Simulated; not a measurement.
# Cu2La2Se2O2, r2SCAN: a self-consistent calculation at fixed positions

Program: an electronic-structure code (development build), plane waves with its own PAW datasets. The cell matches entry 1532344 of the Crystallography Open Database, at 0.998 times its volume per atom.

## Input

Lengths are in Å, energies in eV and positions fractional. Keys for the starting density, mixing and convergence are left out.

```yaml
crystal:
  lattice:
    - [4.06388714, 0.0, 0.0]
    - [0.0, 4.06388714, 0.0]
    - [0.0, 0.0, 8.79050707]
  atoms:
    - { symbol: Cu, position: [0.25, 0.75, 0.5] }
    - { symbol: Cu, position: [0.75, 0.25, 0.5] }
    - { symbol: La, position: [0.25, 0.25, 0.1398] }
    - { symbol: La, position: [0.75, 0.75, 0.8602] }
    - { symbol: Se, position: [0.25, 0.25, 0.6698] }
    - { symbol: Se, position: [0.75, 0.75, 0.3302] }
    - { symbol: O, position: [0.25, 0.75, 0.0] }
    - { symbol: O, position: [0.75, 0.25, 0.0] }
kpoints:
  mp_grid: { grid: [5, 5, 2], shift: [0.0, 0.0, 0.5] }
magnetization:
  spin_polarized: true
scf:
  occupations: { method: gaussian, width: 0.0245 }
hamiltonian:
  pseudopotentials: { kind: paw }
  xc: r2scan
basis:
  ecutwfc: 500
```

## Result

- Free energy: -37897.8200 eV per cell, -4737.2275 eV per atom (its zero depends on the PAW datasets)
- Energy extrapolated to zero smearing: -37897.8200 eV per cell
- Valence electrons: 104
- k-points at the start of the run: 6
- Spin: collinear, with every site's spin moment under 0.01 μB

Electrons near each atom are the smooth valence density's integral over a sphere (radii in Å: Cu 1.40, La 1.40, Se 1.40, O 0.95). The spheres may overlap, only waves up to 11 Å⁻¹ are summed, and the values aren't ionic charges.

| Atom | Electrons |
|---|---|
| Cu 1 | 18.46 |
| Cu 2 | 18.46 |
| La 3 | 8.27 |
| La 4 | 8.27 |
| Se 5 | 15.18 |
| Se 6 | 15.18 |
| O 7 | 5.74 |
| O 8 | 5.74 |

Long-wave Fourier components of the smooth valence density, as its integral over the cell times exp(-iG·r), in electrons:

| h k l | d, Å | Re | Im |
|---|---|---|---|
| 0 0 1 | 8.790 | -27.4 | 0.00 |
| 0 0 2 | 4.395 | 27.5 | 0.00 |
| 0 1 1 | 3.689 | 13.2 | 0.00 |
| 0 1 -1 | 3.689 | -13.2 | 0.00 |
| 1 0 1 | 3.689 | 13.2 | 0.00 |
| 1 0 -1 | 3.689 | -13.2 | 0.00 |
| 0 1 2 | 2.984 | -26.2 | 0.00 |
| 0 1 -2 | 2.984 | 26.2 | 0.00 |
| 1 0 2 | 2.984 | -26.2 | 0.00 |
| 1 0 -2 | 2.984 | 26.2 | 0.00 |
| 0 0 3 | 2.930 | -5.19 | 0.00 |
| 1 1 0 | 2.874 | 8.90 | 0.00 |
| 1 -1 0 | 2.874 | -8.90 | 0.00 |
| 1 1 1 | 2.731 | -13.8 | 0.00 |

This state isn't known to be the ground state.
